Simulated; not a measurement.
# GaNi, r2SCAN: a self-consistent calculation at fixed positions

Program: an electronic-structure code (development build), plane waves with its own PAW datasets. The cell is a known structure type with other elements put in, then strained and with its atoms displaced. It was generated, and needn't be a real material.

## Input

Lengths are in Å, energies in eV and positions fractional. Keys for the starting density, mixing and convergence are left out.

```yaml
crystal:
  lattice:
    - [2.93033, 0.045542, -0.054485]
    - [0.045542, 2.971144, -0.039364]
    - [-0.054485, -0.039364, 2.847201]
  atoms:
    - { symbol: Ga, position: [0.848921, 0.003124, 0.101455] }
    - { symbol: Ni, position: [0.530487, 0.483004, 0.513959] }
kpoints:
  mp_grid: { grid: [6, 6, 6], shift: [0.0, 0.0, 0.5] }
magnetization:
  spin_polarized: false
scf:
  occupations: { method: cold, width: 0.0414 }
  lower_state_search: "off"
hamiltonian:
  pseudopotentials: { kind: paw }
  xc: r2scan
basis:
  ecutwfc: 500
```

## Result

- Free energy: -9635.3153 eV per cell, -4817.6576 eV per atom (its zero depends on the PAW datasets)
- Energy extrapolated to zero smearing: -9635.3154 eV per cell
- Valence electrons: 31
- k-points at the start of the run: 108
- Spin: not polarised

Electrons near each atom are the smooth valence density's integral over a sphere (radii in Å: Ga 1.40, Ni 1.38). The spheres may overlap, only waves up to 11 Å⁻¹ are summed, and the values aren't ionic charges.

| Atom | Electrons |
|---|---|
| Ga 1 | 12.68 |
| Ni 2 | 18.14 |

Long-wave Fourier components of the smooth valence density, as its integral over the cell times exp(-iG·r), in electrons:

| h k l | d, Å | Re | Im |
|---|---|---|---|
| 0 1 0 | 2.969 | -4.51 | -1.65 |
| 1 0 0 | 2.928 | -8.07 | 9.97 |
| 0 0 1 | 2.845 | -6.20 | -4.13 |
| 1 1 0 | 2.117 | 15.2 | 4.85 |
| 0 1 -1 | 2.082 | 16.4 | 6.21 |
| 1 0 -1 | 2.079 | 10.6 | 5.96 |
| 1 -1 0 | 2.054 | 14.2 | 2.65 |
| 0 1 1 | 2.028 | 16.1 | -4.05 |
| 1 0 1 | 2.003 | 16.7 | -0.77 |
| 1 1 -1 | 1.737 | -9.23 | 6.15 |
| 1 -1 -1 | 1.672 | -8.91 | 7.81 |
| 1 1 1 | 1.663 | -3.04 | 3.22 |
| 1 -1 1 | 1.659 | -2.58 | 5.26 |
| 0 2 0 | 1.485 | 12.9 | 1.43 |

This state isn't known to be the ground state.
